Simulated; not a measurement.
# LiPtGa2, PBE: a self-consistent calculation at fixed positions

Program: an electronic-structure code (development build), plane waves with its own PAW datasets. The cell is a known structure type with other elements put in, at an estimated volume, with no exact symmetry. It was generated, and needn't be a real material.

## Input

Lengths are in Å, energies in eV and positions fractional. Keys for the starting density, mixing and convergence are left out.

```yaml
crystal:
  lattice:
    - [-0.04330589, 3.10013238, 3.09461598]
    - [2.93866876, 0.08730516, 2.96400592]
    - [3.01778414, 3.04863671, 0.00818979]
  atoms:
    - { symbol: Li, position: [0.006515, 0.01085, 0.970071] }
    - { symbol: Pt, position: [0.471871, 0.516844, 0.49535] }
    - { symbol: Ga, position: [0.239338, 0.25461, 0.249761] }
    - { symbol: Ga, position: [0.767594, 0.761858, 0.751113] }
kpoints:
  mp_grid: { grid: [5, 5, 5], shift: [0.0, 0.0, 0.0] }
magnetization:
  spin_polarized: false
scf:
  occupations: { method: fermi_dirac }
  lower_state_search: "off"
hamiltonian:
  pseudopotentials: { kind: paw }
  xc: pbe
basis:
  ecutwfc: 420
```

## Result

- Free energy: -20295.9549 eV per cell, -5073.9887 eV per atom (its zero depends on the PAW datasets)
- Energy extrapolated to zero smearing: -20295.9414 eV per cell
- Valence electrons: 47
- k-points at the start of the run: 63
- Spin: not polarised

Electrons near each atom are the smooth valence density's integral over a sphere (radii in Å: Li 1.40, Pt 1.40, Ga 1.40). The spheres may overlap, only waves up to 11 Å⁻¹ are summed, and the values aren't ionic charges.

| Atom | Electrons |
|---|---|
| Li 1 | 3.16 |
| Pt 2 | 17.30 |
| Ga 3 | 12.29 |
| Ga 4 | 12.29 |

Long-wave Fourier components of the smooth valence density, as its integral over the cell times exp(-iG·r), in electrons:

| h k l | d, Å | Re | Im |
|---|---|---|---|
| 1 0 0 | 3.571 | -8.53 | -2.35 |
| 1 1 1 | 3.503 | -12.5 | -0.91 |
| 0 0 1 | 3.492 | -10.2 | 0.03 |
| 0 1 0 | 3.371 | -9.51 | 1.12 |
| 1 0 1 | 3.028 | -5.57 | 2.98 |
| 1 1 0 | 3.021 | -5.28 | 1.90 |
| 0 1 1 | 2.998 | -5.44 | 0.39 |
| 2 1 1 | 2.190 | 23.0 | 0.64 |
| 1 0 -1 | 2.173 | 23.3 | 0.44 |
| 1 1 2 | 2.145 | 22.9 | 0.17 |
| 1 -1 0 | 2.116 | 22.5 | 2.40 |
| 0 1 -1 | 2.091 | 22.4 | -1.99 |
| 1 2 1 | 2.086 | 22.3 | -1.83 |
| 2 1 0 | 1.863 | -6.53 | -1.32 |

This state isn't known to be the ground state.
